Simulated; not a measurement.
# F6AuSnSe, PBE: a self-consistent calculation at fixed positions

Program: an electronic-structure code (development build), plane waves with its own PAW datasets. The cell is a crystal's, with a point defect. It was generated, and needn't be a real material.

## Input

Lengths are in Å, energies in eV and positions fractional. Keys for the starting density, mixing and convergence are left out.

```yaml
crystal:
  lattice:
    - [5.652532, 0.003823, -0.027303]
    - [-2.743646, 4.963525, -0.020863]
    - [0.046927, -2.997596, 5.368855]
  atoms:
    - { symbol: F, position: [0.240802, 0.875777, 0.721185] }
    - { symbol: F, position: [0.767645, 0.189794, 0.28246] }
    - { symbol: F, position: [0.541809, 0.409272, 0.715716] }
    - { symbol: F, position: [0.466149, 0.542641, 0.251734] }
    - { symbol: F, position: [0.905568, 0.189085, 0.805173] }
    - { symbol: F, position: [0.144426, 0.854062, 0.208173] }
    - { symbol: Au, position: [0.99131, 0.99614, 0.98134] }
    - { symbol: Sn, position: [0.520108, 0.070305, 0.554654] }
    - { symbol: Se, position: [0.728752, 0.451276, 0.112465] }
kpoints:
  mp_grid: { grid: [4, 4, 4], shift: [0.5, 0.5, 0.0] }
magnetization:
  spin_polarized: false
scf:
  occupations: { method: fermi_dirac }
  lower_state_search: "off"
hamiltonian:
  pseudopotentials: { kind: paw }
  xc: pbe
total_charge: 1
basis:
  ecutwfc: 420
```

## Result

- Free energy: -29490.5089 eV per cell, -3276.7232 eV per atom (its zero depends on the PAW datasets)
- Energy extrapolated to zero smearing: -29490.4178 eV per cell
- Valence electrons: 90
- k-points at the start of the run: 32
- Spin: not polarised

Electrons near each atom are the smooth valence density's integral over a sphere (radii in Å: F 0.96, Au 1.40, Sn 1.40, Se 1.40). The spheres may overlap, only waves up to 11 Å⁻¹ are summed, and the values aren't ionic charges.

| Atom | Electrons |
|---|---|
| F 1 | 6.66 |
| F 2 | 6.58 |
| F 3 | 6.87 |
| F 4 | 6.62 |
| F 5 | 6.65 |
| F 6 | 6.60 |
| Au 7 | 17.56 |
| Sn 8 | 12.87 |
| Se 9 | 14.66 |

Long-wave Fourier components of the smooth valence density, as its integral over the cell times exp(-iG·r), in electrons:

| h k l | d, Å | Re | Im |
|---|---|---|---|
| 0 0 1 | 5.348 | 15.6 | -3.37 |
| 1 0 0 | 4.777 | 0.92 | 13.9 |
| 1 -1 0 | 4.683 | 0.10 | -19.1 |
| 0 1 -1 | 4.670 | -5.69 | -12.5 |
| 0 1 0 | 4.319 | 13.3 | -11.7 |
| 1 0 -1 | 4.141 | 17.2 | 8.08 |
| 1 -1 1 | 4.141 | 17.8 | -4.23 |
| 1 0 1 | 3.174 | 30.0 | 7.79 |
| 1 -1 -1 | 3.119 | 21.1 | -4.02 |
| 0 1 -2 | 3.043 | 13.0 | -9.46 |
| 1 1 -1 | 2.874 | 22.4 | -5.02 |
| 1 -2 1 | 2.833 | 12.3 | 9.29 |
| 2 -1 0 | 2.826 | 6.91 | 3.78 |
| 0 1 1 | 2.760 | 1.91 | 12.2 |

This state isn't known to be the ground state.
